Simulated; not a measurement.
# Se4Cu2O10, PBE: a self-consistent calculation at fixed positions

Program: an electronic-structure code (development build), plane waves with its own PAW datasets. The cell matches entry 2211417 of the Crystallography Open Database, at 1.001 times its volume per atom.

## Input

Lengths are in Å, energies in eV and positions fractional. Keys for the starting density, mixing and convergence are left out.

```yaml
crystal:
  lattice:
    - [0.0, 4.871475, 0.0]
    - [6.195453, -2.435737, 0.0]
    - [2.988626, 0.0, -7.414627]
  atoms:
    - { symbol: Se, position: [0.2044, 0.2798, 0.17017] }
    - { symbol: Se, position: [0.9246, 0.7202, 0.32983] }
    - { symbol: Se, position: [0.7956, 0.7202, 0.82983] }
    - { symbol: Se, position: [0.0754, 0.2798, 0.67017] }
    - { symbol: Cu, position: [0.5, 1.0, 0.5] }
    - { symbol: Cu, position: [0.5, 1.0, 0.0] }
    - { symbol: O, position: [0.882, 1.0, 0.25] }
    - { symbol: O, position: [0.118, 0.0, 0.75] }
    - { symbol: O, position: [0.4009, 0.2512, 0.3407] }
    - { symbol: O, position: [0.1497, 0.7488, 0.1593] }
    - { symbol: O, position: [0.5991, 0.7488, 0.6593] }
    - { symbol: O, position: [0.8503, 0.2512, 0.8407] }
    - { symbol: O, position: [0.3987, 0.2524, 0.0126] }
    - { symbol: O, position: [0.1463, 0.7476, 0.4874] }
    - { symbol: O, position: [0.6013, 0.7476, 0.9874] }
    - { symbol: O, position: [0.8537, 0.2524, 0.5126] }
kpoints:
  mp_grid: { grid: [4, 3, 3], shift: [0.0, 0.5, 0.5] }
magnetization:
  spin_polarized: false
scf:
  occupations: { method: fermi_dirac }
  lower_state_search: "off"
hamiltonian:
  pseudopotentials: { kind: paw }
  xc: pbe
basis:
  ecutwfc: 420
```

## Result

- Free energy: -40786.9326 eV per cell, -2549.1833 eV per atom (its zero depends on the PAW datasets)
- Energy extrapolated to zero smearing: -40786.8587 eV per cell
- Valence electrons: 162
- k-points at the start of the run: 19
- Spin: not polarised

Electrons near each atom are the smooth valence density's integral over a sphere (radii in Å: Se 1.40, Cu 1.40, O 0.95). The spheres may overlap, only waves up to 11 Å⁻¹ are summed, and the values aren't ionic charges.

| Atom | Electrons |
|---|---|
| Se 1 | 16.59 |
| Se 2 | 16.59 |
| Se 3 | 16.59 |
| Se 4 | 16.59 |
| Cu 5 | 18.92 |
| Cu 6 | 18.92 |
| O 7 | 5.73 |
| O 8 | 5.73 |
| O 9 | 5.78 |
| O 10 | 5.78 |
| O 11 | 5.78 |
| O 12 | 5.78 |
| O 13 | 5.78 |
| O 14 | 5.78 |
| O 15 | 5.78 |
| O 16 | 5.78 |

Long-wave Fourier components of the smooth valence density, as its integral over the cell times exp(-iG·r), in electrons:

| h k l | d, Å | Re | Im |
|---|---|---|---|
| 0 1 0 | 5.746 | 34.8 | 0.00 |
| 1 0 0 | 4.485 | 0.43 | 0.00 |
| 1 -1 0 | 4.485 | 0.43 | 0.00 |
| 1 0 1 | 4.113 | -31.1 | 0.00 |
| 1 -1 -1 | 4.113 | 31.1 | 0.00 |
| 0 1 2 | 3.836 | 1.54 | 0.00 |
| 0 0 2 | 3.707 | 7.33 | 0.00 |
| 1 0 -1 | 3.611 | 3.09 | 0.00 |
| 1 -1 1 | 3.611 | -3.09 | 0.00 |
| 1 1 1 | 3.129 | 21.5 | 0.00 |
| 1 -2 -1 | 3.129 | -21.5 | 0.00 |
| 1 -1 -2 | 3.087 | -77.6 | 0.00 |
| 1 0 2 | 3.087 | -77.6 | 0.00 |
| 1 1 0 | 3.011 | -52.9 | 0.00 |

This state isn't known to be the ground state.
